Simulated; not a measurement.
# Co6Au2, PBE: a self-consistent calculation at fixed positions

Program: an electronic-structure code (development build), plane waves with its own PAW datasets. The cell is a known structure type with other elements put in, at an estimated volume. It was generated, and needn't be a real material.

## Input

Lengths are in Å, energies in eV and positions fractional. Keys for the starting density, mixing and convergence are left out.

```yaml
crystal:
  lattice:
    - [4.302407, 0.0, 0.0]
    - [-2.151203, 3.725995, 0.0]
    - [0.0, 0.0, 7.844474]
  atoms:
    - { symbol: Co, position: [0.3333, 0.6667, 0.583], spin: 3.0 }
    - { symbol: Co, position: [0.6666, 0.3333, 0.083], spin: 3.0 }
    - { symbol: Co, position: [0.3333, 0.6667, 0.917], spin: -3.0 }
    - { symbol: Co, position: [0.6667, 0.3334, 0.417], spin: -3.0 }
    - { symbol: Au, position: [0.0, 0.0, 0.25] }
    - { symbol: Au, position: [0.0, 0.0, 0.75] }
    - { symbol: Co, position: [0.3333, 0.6667, 0.25], spin: -3.0 }
    - { symbol: Co, position: [0.6666, 0.3333, 0.75], spin: -3.0 }
kpoints:
  mp_grid: { grid: [5, 5, 3], shift: [0.0, 0.0, 0.5] }
magnetization:
  spin_polarized: true
scf:
  occupations: { method: gaussian, width: 0.167 }
hamiltonian:
  pseudopotentials: { kind: paw }
  xc: pbe
basis:
  ecutwfc: 420
```

## Result

- Free energy: -57051.3923 eV per cell, -7131.4240 eV per atom (its zero depends on the PAW datasets)
- Energy extrapolated to zero smearing: -57051.3036 eV per cell
- Valence electrons: 140
- k-points at the start of the run: 38
- Spin: collinear
- Total spin moment of the cell: about -11.0 μB

Electrons near each atom are the smooth valence density's integral over a sphere (radii in Å: Co 1.39, Au 1.40). The spheres may overlap, only waves up to 11 Å⁻¹ are summed, and the values aren't ionic charges. The spin moments are the program's own, from other spheres that don't overlap.

| Atom | Electrons | Spin moment, μB |
|---|---|---|
| Co 1 | 16.19 | -1.93 |
| Co 2 | 16.19 | -1.93 |
| Co 3 | 16.19 | -1.93 |
| Co 4 | 16.19 | -1.93 |
| Au 5 | 17.93 | -0.09 |
| Au 6 | 17.93 | -0.09 |
| Co 7 | 16.58 | -1.85 |
| Co 8 | 16.58 | -1.85 |

Long-wave Fourier components of the smooth valence density, as its integral over the cell times exp(-iG·r), in electrons:

| h k l | d, Å | Re | Im |
|---|---|---|---|
| 0 0 2 | 3.922 | -28.0 | 0.00 |
| 0 1 0 | 3.726 | -13.9 | 0.00 |
| 1 0 0 | 3.726 | -13.9 | -0.01 |
| 1 -1 0 | 3.726 | -13.9 | -0.01 |
| 0 1 1 | 3.366 | 0.11 | 0.00 |
| 0 1 -1 | 3.366 | -0.10 | -0.01 |
| 1 0 1 | 3.366 | -0.10 | -0.01 |
| 1 0 -1 | 3.366 | 0.09 | 0.00 |
| 1 -1 1 | 3.366 | 0.10 | 0.00 |
| 1 -1 -1 | 3.366 | -0.10 | 0.00 |
| 0 1 2 | 2.701 | -21.1 | 0.00 |
| 0 1 -2 | 2.701 | -21.1 | 0.01 |
| 1 0 2 | 2.701 | -21.1 | 0.01 |
| 1 0 -2 | 2.701 | -21.1 | 0.00 |

This state isn't known to be the ground state.
